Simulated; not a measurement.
# La2Bi2, a composed functional: a self-consistent calculation at fixed positions

Program: an electronic-structure code (development build), plane waves with its own PAW datasets. The cell is strained, with displaced atoms. It was generated, and needn't be a real material.

## Input

Lengths are in Å, energies in eV and positions fractional. Keys for the starting density, mixing and convergence are left out.

```yaml
crystal:
  lattice:
    - [-3.230398, 0.007547, 3.409923]
    - [3.131996, -0.010149, 3.311521]
    - [-0.017696, 6.373156, -0.002602]
  atoms:
    - { symbol: La, position: [0.967192, 0.077897, 0.00581] }
    - { symbol: La, position: [0.498982, 0.52771, 0.514137] }
    - { symbol: Bi, position: [0.103799, 0.993185, 0.5227] }
    - { symbol: Bi, position: [0.462244, 0.494999, 0.983743] }
kpoints:
  mp_grid: { grid: [2, 3, 2], shift: [0, 0, 0] }
magnetization:
  spin_polarized: false
scf:
  occupations: { method: cold, width: 0.2252 }
hamiltonian:
  pseudopotentials: { kind: paw }
  xc: { exchange: pbesol, correlation: pbesol, exx: { coeff: 0.071 } }
basis:
  ecutwfc: 420
```

## Result

The hybrid ran on the mesh above. Its free energy and density were then corrected to a 4×4×3 mesh, by adding the change that a PBEsol run showed between the two meshes.

- Free energy: -36850.2645 eV per cell, -9212.5661 eV per atom (its zero depends on the PAW datasets)
- Valence electrons: 52
- k-points at the start of the run: 8
- Spin: not polarised

Electrons near each atom are the smooth valence density's integral over a sphere (radii in Å: La 1.40, Bi 1.40). The spheres may overlap, only waves up to 11 Å⁻¹ are summed, and the values aren't ionic charges.

| Atom | Electrons |
|---|---|
| La 1 | 8.21 |
| La 2 | 8.30 |
| Bi 3 | 13.16 |
| Bi 4 | 13.14 |

Long-wave Fourier components of the smooth valence density, as its integral over the cell times exp(-iG·r), in electrons:

| h k l | d, Å | Re | Im |
|---|---|---|---|
| 0 0 1 | 6.373 | 0.07 | 3.61 |
| 1 0 0 | 4.690 | -2.19 | -8.27 |
| 0 1 0 | 4.551 | -0.74 | -1.89 |
| 1 0 1 | 3.784 | -5.29 | 4.28 |
| 1 0 -1 | 3.771 | -7.52 | 5.36 |
| 0 1 -1 | 3.712 | -9.02 | -3.95 |
| 0 1 1 | 3.696 | -9.41 | -4.47 |
| 1 1 0 | 3.360 | 25.2 | -4.85 |
| 0 0 2 | 3.187 | 25.1 | -1.76 |
| 1 -1 0 | 3.180 | 22.2 | -0.17 |
| 1 1 -1 | 2.973 | 0.59 | 4.17 |
| 1 1 1 | 2.971 | 1.49 | 7.98 |
| 1 -1 1 | 2.852 | 1.39 | 9.63 |
| 1 -1 -1 | 2.839 | 0.33 | 6.04 |

This state isn't known to be the ground state.
